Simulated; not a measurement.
# Sb4Cu4La2, a composed functional: a self-consistent calculation at fixed positions

Program: an electronic-structure code (development build), plane waves with its own PAW datasets. The cell is a known structure type with other elements put in, then strained and with its atoms displaced. It was generated, and needn't be a real material.

## Input

Lengths are in Å, energies in eV and positions fractional. Keys for the starting density, mixing and convergence are left out.

```yaml
crystal:
  lattice:
    - [4.611354, -0.029141, -0.019409]
    - [-0.029141, 4.575828, -0.017343]
    - [-0.045691, -0.040828, 10.69905]
  atoms:
    - { symbol: Sb, position: [0.034545, 0.480223, 0.872244] }
    - { symbol: Sb, position: [0.512142, 0.977762, 0.118934] }
    - { symbol: Cu, position: [0.971573, 0.478886, 0.628439] }
    - { symbol: Cu, position: [0.476052, 0.971008, 0.370682] }
    - { symbol: La, position: [0.007565, 0.492215, 0.236919] }
    - { symbol: La, position: [0.523903, 0.998156, 0.742977] }
    - { symbol: Sb, position: [0.958361, 0.012177, 0.5274] }
    - { symbol: Sb, position: [0.539548, 0.451931, 0.473484] }
    - { symbol: Cu, position: [0.00401, 0.009372, 0.998952] }
    - { symbol: Cu, position: [0.464037, 0.483031, 0.994783] }
kpoints:
  mp_grid: { grid: [3, 3, 1], shift: [0, 0, 0] }
magnetization:
  spin_polarized: false
scf:
  occupations: { method: fermi_dirac, width: 0.1211 }
hamiltonian:
  pseudopotentials: { kind: paw }
  xc: { preset: r2scan0, exx: 0.151 }
basis:
  ecutwfc: 500
```

## Result

The hybrid ran on the mesh above. Its free energy and density were then corrected to a 4×4×2 mesh, by adding the change that an r2SCAN run showed between the two meshes.

- Free energy: -65049.7579 eV per cell, -6504.9758 eV per atom (its zero depends on the PAW datasets)
- Valence electrons: 158
- k-points at the start of the run: 5
- Spin: not polarised

Electrons near each atom are the smooth valence density's integral over a sphere (radii in Å: Sb 1.40, Cu 1.40, La 1.40). The spheres may overlap, only waves up to 11 Å⁻¹ are summed, and the values aren't ionic charges.

| Atom | Electrons |
|---|---|
| Sb 1 | 13.33 |
| Sb 2 | 13.29 |
| Cu 3 | 18.76 |
| Cu 4 | 18.62 |
| La 5 | 8.05 |
| La 6 | 8.11 |
| Sb 7 | 13.31 |
| Sb 8 | 13.30 |
| Cu 9 | 18.55 |
| Cu 10 | 18.63 |

Long-wave Fourier components of the smooth valence density, as its integral over the cell times exp(-iG·r), in electrons:

| h k l | d, Å | Re | Im |
|---|---|---|---|
| 0 0 1 | 10.698 | 4.13 | 1.34 |
| 0 0 2 | 5.349 | 41.9 | -0.66 |
| 1 0 0 | 4.611 | 0.13 | 1.24 |
| 0 1 0 | 4.575 | 0.43 | -6.38 |
| 1 0 -1 | 4.248 | 3.40 | -41.2 |
| 1 0 1 | 4.221 | -2.07 | 18.9 |
| 0 1 -1 | 4.219 | -5.74 | 24.6 |
| 0 1 1 | 4.195 | 4.50 | -22.6 |
| 0 0 3 | 3.566 | 22.8 | 0.92 |
| 1 0 -2 | 3.507 | -8.92 | 18.9 |
| 0 1 -2 | 3.490 | 2.77 | -9.70 |
| 1 0 2 | 3.478 | 7.80 | -18.0 |
| 0 1 2 | 3.464 | -0.14 | -1.81 |
| 1 -1 0 | 3.269 | -10.1 | 6.70 |

This state isn't known to be the ground state.
